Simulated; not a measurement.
# Ga2Cu2Te4, PBE: a self-consistent calculation at fixed positions

Program: an electronic-structure code (development build), plane waves with its own PAW datasets. The cell is a crystal's, with a point defect. It was generated, and needn't be a real material.

## Input

Lengths are in Å, energies in eV and positions fractional. Keys for the starting density, mixing and convergence are left out.

```yaml
crystal:
  lattice:
    - [-0.01411, 6.042376, -0.008404]
    - [6.020312, -0.01411, 0.01081]
    - [2.992361, 3.022482, -5.978305]
  atoms:
    - { symbol: Ga, position: [0.999504, 0.028029, 0.983815] }
    - { symbol: Cu, position: [0.778328, 0.186057, 0.533111] }
    - { symbol: Te, position: [0.381497, 0.379833, 0.722424] }
    - { symbol: Te, position: [0.586947, 0.114669, 0.243865] }
    - { symbol: Te, position: [0.862715, 0.875743, 0.752074] }
    - { symbol: Te, position: [0.149479, 0.613621, 0.250673] }
    - { symbol: Cu, position: [0.48411, 0.466729, 0.04217] }
    - { symbol: Ga, position: [0.255832, 0.737707, 0.490236] }
kpoints:
  mp_grid: { grid: [4, 4, 3], shift: [0.0, 0.0, 0.0] }
magnetization:
  spin_polarized: false
scf:
  occupations: { method: tetrahedron }
  lower_state_search: "off"
hamiltonian:
  pseudopotentials: { kind: paw }
  xc: pbe
basis:
  ecutwfc: 420
```

## Result

- Free energy: -48736.4253 eV per cell, -6092.0532 eV per atom (its zero depends on the PAW datasets)
- Valence electrons: 128
- k-points at the start of the run: 26
- Spin: not polarised

Electrons near each atom are the smooth valence density's integral over a sphere (radii in Å: Ga 1.40, Cu 1.40, Te 1.40). The spheres may overlap, only waves up to 11 Å⁻¹ are summed, and the values aren't ionic charges.

| Atom | Electrons |
|---|---|
| Ga 1 | 12.01 |
| Cu 2 | 18.73 |
| Te 3 | 14.22 |
| Te 4 | 14.32 |
| Te 5 | 14.39 |
| Te 6 | 14.25 |
| Cu 7 | 18.73 |
| Ga 8 | 12.29 |

Long-wave Fourier components of the smooth valence density, as the integral over the cell of the density times exp(-iG·r), in electrons:

| h k l | d, Å | Re | Im |
|---|---|---|---|
| 0 0 1 | 5.979 | -1.99 | -0.71 |
| 1 0 1 | 5.399 | -16.4 | 3.78 |
| 1 0 0 | 5.387 | -7.92 | 1.33 |
| 0 1 0 | 5.385 | -0.23 | -10.1 |
| 0 1 1 | 5.370 | -6.05 | 7.25 |
| 1 -1 0 | 4.275 | 2.93 | 11.8 |
| 1 1 1 | 4.255 | -0.65 | -0.31 |
| 1 -1 1 | 3.485 | 42.1 | 27.1 |
| 1 -1 -1 | 3.470 | 47.2 | -45.8 |
| 1 1 0 | 3.468 | 46.8 | 48.5 |
| 1 1 2 | 3.466 | 55.8 | -45.4 |
| 1 0 2 | 3.332 | 5.88 | 16.6 |
| 0 1 -1 | 3.329 | -11.0 | -5.59 |
| 1 0 -1 | 3.323 | 1.48 | -12.5 |

This state isn't known to be the ground state.
